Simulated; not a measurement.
# Li2Br3Rb2, PBE: a self-consistent calculation at fixed positions

Program: an electronic-structure code (development build), plane waves with its own PAW datasets. The cell is a crystal's, with a point defect. It was generated, and needn't be a real material.

## Input

Lengths are in Å, energies in eV and positions fractional. Keys for the starting density, mixing and convergence are left out.

```yaml
crystal:
  lattice:
    - [0.001923, 4.25395, 0.047378]
    - [7.628366, -2.123643, 0.013207]
    - [-0.037355, -0.083097, -7.609283]
  atoms:
    - { symbol: Li, position: [0.135669, 0.198868, 0.291588] }
    - { symbol: Li, position: [0.807895, 0.765183, 0.711865] }
    - { symbol: Br, position: [0.000305, 0.005268, 0.020178] }
    - { symbol: Br, position: [0.360943, 0.58304, 0.761121] }
    - { symbol: Br, position: [0.649176, 0.371629, 0.25336] }
    - { symbol: Rb, position: [0.619973, 0.255281, 0.744325] }
    - { symbol: Rb, position: [0.290736, 0.716546, 0.217933] }
kpoints:
  mp_grid: { grid: [5, 3, 3], shift: [0.5, 0.0, 0.0] }
magnetization:
  spin_polarized: false
scf:
  occupations: { method: fermi_dirac, width: 0.0463 }
  lower_state_search: "off"
hamiltonian:
  pseudopotentials: { kind: paw }
  xc: pbe
basis:
  ecutwfc: 420
```

## Result

- Free energy: -15302.2748 eV per cell, -2186.0393 eV per atom (its zero depends on the PAW datasets)
- Energy extrapolated to zero smearing: -15302.2696 eV per cell
- Valence electrons: 45
- k-points at the start of the run: 23
- Spin: not polarised

Electrons near each atom are the smooth valence density's integral over a sphere (radii in Å: Li 1.40, Br 1.40, Rb 1.40). The spheres may overlap, only waves up to 11 Å⁻¹ are summed, and the values aren't ionic charges.

| Atom | Electrons |
|---|---|
| Li 1 | 2.73 |
| Li 2 | 2.82 |
| Br 3 | 6.11 |
| Br 4 | 6.17 |
| Br 5 | 6.13 |
| Rb 6 | 7.46 |
| Rb 7 | 7.46 |

Long-wave Fourier components of the smooth valence density, as its integral over the cell times exp(-iG·r), in electrons:

| h k l | d, Å | Re | Im |
|---|---|---|---|
| 0 1 0 | 7.629 | -4.13 | -1.64 |
| 0 0 1 | 7.608 | 6.40 | -0.66 |
| 0 1 -1 | 5.413 | 2.55 | 2.63 |
| 0 1 1 | 5.361 | 6.62 | 0.65 |
| 1 0 0 | 4.098 | -4.63 | -1.06 |
| 1 -1 0 | 4.096 | -0.36 | -1.32 |
| 0 2 0 | 3.814 | -7.66 | -2.36 |
| 0 0 2 | 3.804 | -17.9 | -2.72 |
| 1 0 -1 | 3.644 | 8.65 | 2.31 |
| 1 -1 -1 | 3.635 | 2.56 | -1.06 |
| 1 -1 1 | 3.579 | 1.87 | 3.03 |
| 1 0 1 | 3.572 | -2.44 | -5.17 |
| 0 2 -1 | 3.423 | 0.75 | -1.43 |
| 0 1 -2 | 3.417 | 6.41 | 1.93 |

This state isn't known to be the ground state.
